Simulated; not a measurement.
# Cu2F2, a composed functional: a self-consistent calculation at fixed positions

Program: an electronic-structure code (development build), plane waves with its own PAW datasets. The cell is strained, with displaced atoms. It was generated, and needn't be a real material.

## Input

Lengths are in Å, energies in eV and positions fractional. Keys for the starting density, mixing and convergence are left out.

```yaml
crystal:
  lattice:
    - [-2.129044, 0.018501, 2.092452]
    - [2.068505, -0.066651, 2.031914]
    - [-0.085152, 4.261084, -0.04815]
  atoms:
    - { symbol: Cu, position: [0.972425, 0.977646, 0.044728], spin: 1.0 }
    - { symbol: Cu, position: [0.520683, 0.466992, 0.55382], spin: 1.0 }
    - { symbol: F, position: [0.991787, 0.508853, 0.272102] }
    - { symbol: F, position: [0.445538, 0.020278, 0.78225] }
kpoints:
  mp_grid: { grid: [4, 4, 3], shift: [0, 0, 0] }
magnetization:
  spin_polarized: true
scf:
  occupations: { method: fermi_dirac }
hamiltonian:
  pseudopotentials: { kind: paw }
  xc:
    exchange: hjs_pbesol
    correlation: pbesol
    exx: { coeff: 0.237, omega: 0.164 }
basis:
  ecutwfc: 420
```

## Result

The hybrid ran on the mesh above. Its free energy and density were then corrected to a 6×6×4 mesh, by adding the change that a PBEsol run showed between the two meshes.

- Free energy: -14795.7121 eV per cell, -3698.9280 eV per atom (its zero depends on the PAW datasets)
- Valence electrons: 52
- k-points at the start of the run: 26
- Spin: collinear, with every site's spin moment under 0.01 μB

Electrons near each atom are the smooth valence density's integral over a sphere (radii in Å: Cu 1.40, F 0.96). The spheres may overlap, only waves up to 11 Å⁻¹ are summed, and the values aren't ionic charges.

| Atom | Electrons |
|---|---|
| Cu 1 | 20.41 |
| Cu 2 | 20.21 |
| F 3 | 6.98 |
| F 4 | 7.01 |

Long-wave Fourier components of the smooth valence density, as its integral over the cell times exp(-iG·r), in electrons:

| h k l | d, Å | Re | Im |
|---|---|---|---|
| 0 0 1 | 4.258 | 0.68 | 0.83 |
| 1 0 0 | 2.985 | 0.23 | 2.90 |
| 0 1 0 | 2.897 | 0.14 | -1.34 |
| 1 0 1 | 2.458 | 25.3 | -16.9 |
| 0 1 -1 | 2.447 | 24.2 | 2.87 |
| 1 0 -1 | 2.430 | 21.4 | 17.2 |
| 0 1 1 | 2.347 | 28.0 | 5.42 |
| 0 0 2 | 2.129 | 11.7 | -11.2 |
| 1 -1 0 | 2.097 | 15.3 | -5.95 |
| 1 1 0 | 2.061 | 14.9 | 3.73 |
| 1 -1 1 | 1.912 | 3.28 | 4.37 |
| 1 1 -1 | 1.873 | -2.00 | 1.43 |
| 1 -1 -1 | 1.851 | -1.91 | 2.65 |
| 1 1 1 | 1.838 | 0.94 | 3.08 |

This state isn't known to be the ground state.
